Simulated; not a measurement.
# Cl6Zn4Cs2, PBE: a self-consistent calculation at fixed positions

Program: an electronic-structure code (development build), plane waves with its own PAW datasets. The cell is a known structure type with other elements put in, then strained and with its atoms displaced. It was generated, and needn't be a real material.

## Input

Lengths are in Å, energies in eV and positions fractional. Keys for the starting density, mixing and convergence are left out.

```yaml
crystal:
  lattice:
    - [4.660375, 5.881894, -0.081231]
    - [4.519534, -5.769388, -0.021931]
    - [0.060984, 0.028003, -5.698823]
  atoms:
    - { symbol: Cl, position: [0.620153, 0.812927, 0.729102] }
    - { symbol: Cl, position: [0.355746, 0.194005, 0.28223] }
    - { symbol: Cl, position: [0.797731, 0.652314, 0.241667] }
    - { symbol: Cl, position: [0.177419, 0.396582, 0.763954] }
    - { symbol: Zn, position: [0.822844, 0.843889, 0.006116] }
    - { symbol: Zn, position: [0.165291, 0.172399, 0.543374] }
    - { symbol: Zn, position: [0.210695, 0.198023, 0.999519] }
    - { symbol: Zn, position: [0.848033, 0.859109, 0.537843] }
    - { symbol: Cs, position: [0.677858, 0.282636, 0.777881] }
    - { symbol: Cs, position: [0.314759, 0.676146, 0.228441] }
    - { symbol: Cl, position: [0.102924, 0.877959, 0.755185] }
    - { symbol: Cl, position: [0.912665, 0.110437, 0.27965] }
kpoints:
  mp_grid: { grid: [3, 3, 3], shift: [0.5, 0.5, 0.5] }
magnetization:
  spin_polarized: false
scf:
  occupations: { method: fermi_dirac }
  lower_state_search: "off"
hamiltonian:
  pseudopotentials: { kind: paw }
  xc: pbe
basis:
  ecutwfc: 420
```

## Result

- Free energy: -31095.5154 eV per cell, -2591.2929 eV per atom (its zero depends on the PAW datasets)
- Energy extrapolated to zero smearing: -31095.4291 eV per cell
- Valence electrons: 108
- k-points at the start of the run: 14
- Spin: not polarised

Electrons near each atom are the smooth valence density's integral over a sphere (radii in Å: Cl 1.28, Zn 1.40, Cs 1.40). The spheres may overlap, only waves up to 11 Å⁻¹ are summed, and the values aren't ionic charges.

| Atom | Electrons |
|---|---|
| Cl 1 | 6.52 |
| Cl 2 | 6.63 |
| Cl 3 | 6.56 |
| Cl 4 | 6.54 |
| Zn 5 | 12.09 |
| Zn 6 | 12.08 |
| Zn 7 | 12.10 |
| Zn 8 | 12.04 |
| Cs 9 | 6.70 |
| Cs 10 | 6.70 |
| Cl 11 | 6.30 |
| Cl 12 | 6.31 |

Long-wave Fourier components of the smooth valence density, as its integral over the cell times exp(-iG·r), in electrons:

| h k l | d, Å | Re | Im |
|---|---|---|---|
| 1 0 0 | 7.295 | 20.2 | -2.24 |
| 0 1 0 | 7.125 | 22.6 | -1.63 |
| 1 -1 0 | 5.824 | 45.8 | 4.14 |
| 0 0 1 | 5.698 | 0.75 | 5.35 |
| 1 1 0 | 4.588 | -19.8 | 6.09 |
| 1 0 1 | 4.542 | -4.41 | 1.76 |
| 0 1 1 | 4.474 | -2.15 | 3.36 |
| 1 0 -1 | 4.440 | -2.86 | -2.83 |
| 0 1 -1 | 4.426 | -5.62 | -2.25 |
| 1 -1 1 | 4.093 | -2.70 | -0.85 |
| 1 -1 -1 | 4.053 | 0.25 | -1.41 |
| 2 0 0 | 3.647 | -30.6 | 2.06 |
| 1 1 1 | 3.612 | -5.75 | 0.97 |
| 2 -1 0 | 3.607 | 18.6 | 0.84 |

This state isn't known to be the ground state.
